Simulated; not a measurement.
# Ir3PbB, r2SCAN0: a self-consistent calculation at fixed positions

Program: an electronic-structure code (development build), plane waves with its own PAW datasets. The cell is a known structure type with other elements put in, at an estimated volume. It was generated, and needn't be a real material.

## Input

Lengths are in Å, energies in eV and positions fractional. Keys for the starting density, mixing and convergence are left out.

```yaml
crystal:
  lattice:
    - [4.145304, 0.0, 0.0]
    - [0.0, 4.145304, 0.0]
    - [0.0, 0.0, 4.145304]
  atoms:
    - { symbol: Ir, position: [0.0, 0.5, 0.5] }
    - { symbol: Ir, position: [0.5, 0.0, 0.5] }
    - { symbol: Ir, position: [0.5, 0.5, 0.0] }
    - { symbol: Pb, position: [0.0, 0.0, 0.0] }
    - { symbol: B, position: [0.5, 0.5, 0.5] }
kpoints:
  mp_grid: { grid: [3, 3, 3], shift: [0, 0, 0] }
magnetization:
  spin_polarized: false
scf:
  occupations: { method: fermi_dirac }
hamiltonian:
  pseudopotentials: { kind: paw }
  xc: r2scan0
basis:
  ecutwfc: 500
```

## Result

The hybrid ran on the mesh above. Its free energy and density were then corrected to a 4×4×4 mesh, by adding the change that an r2SCAN run showed between the two meshes.

- Free energy: -47908.1705 eV per cell, -9581.6341 eV per atom (its zero depends on the PAW datasets)
- Valence electrons: 68
- k-points at the start of the run: 4
- Spin: not polarised

Electrons near each atom are the smooth valence density's integral over a sphere (radii in Å: Ir 1.40, Pb 1.40, B 1.15). The spheres may overlap, only waves up to 11 Å⁻¹ are summed, and the values aren't ionic charges.

| Atom | Electrons |
|---|---|
| Ir 1 | 16.29 |
| Ir 2 | 16.29 |
| Ir 3 | 16.29 |
| Pb 4 | 12.04 |
| B 5 | 3.80 |

Long-wave Fourier components of the smooth valence density, as its integral over the cell times exp(-iG·r), in electrons:

| h k l | d, Å | Re | Im |
|---|---|---|---|
| 0 0 1 | 4.145 | -4.97 | 0.00 |
| 0 1 0 | 4.145 | -4.97 | 0.00 |
| 1 0 0 | 4.145 | -4.97 | 0.00 |
| 0 1 1 | 2.931 | -1.24 | 0.00 |
| 0 1 -1 | 2.931 | -1.24 | 0.00 |
| 1 0 1 | 2.931 | -1.24 | 0.00 |
| 1 0 -1 | 2.931 | -1.24 | 0.00 |
| 1 1 0 | 2.931 | -1.24 | 0.00 |
| 1 -1 0 | 2.931 | -1.24 | 0.00 |
| 1 1 1 | 2.393 | 27.7 | 0.00 |
| 1 1 -1 | 2.393 | 27.7 | 0.00 |
| 1 -1 1 | 2.393 | 27.7 | 0.00 |
| 1 -1 -1 | 2.393 | 27.7 | 0.00 |
| 0 0 2 | 2.073 | 23.4 | 0.00 |

This state isn't known to be the ground state.
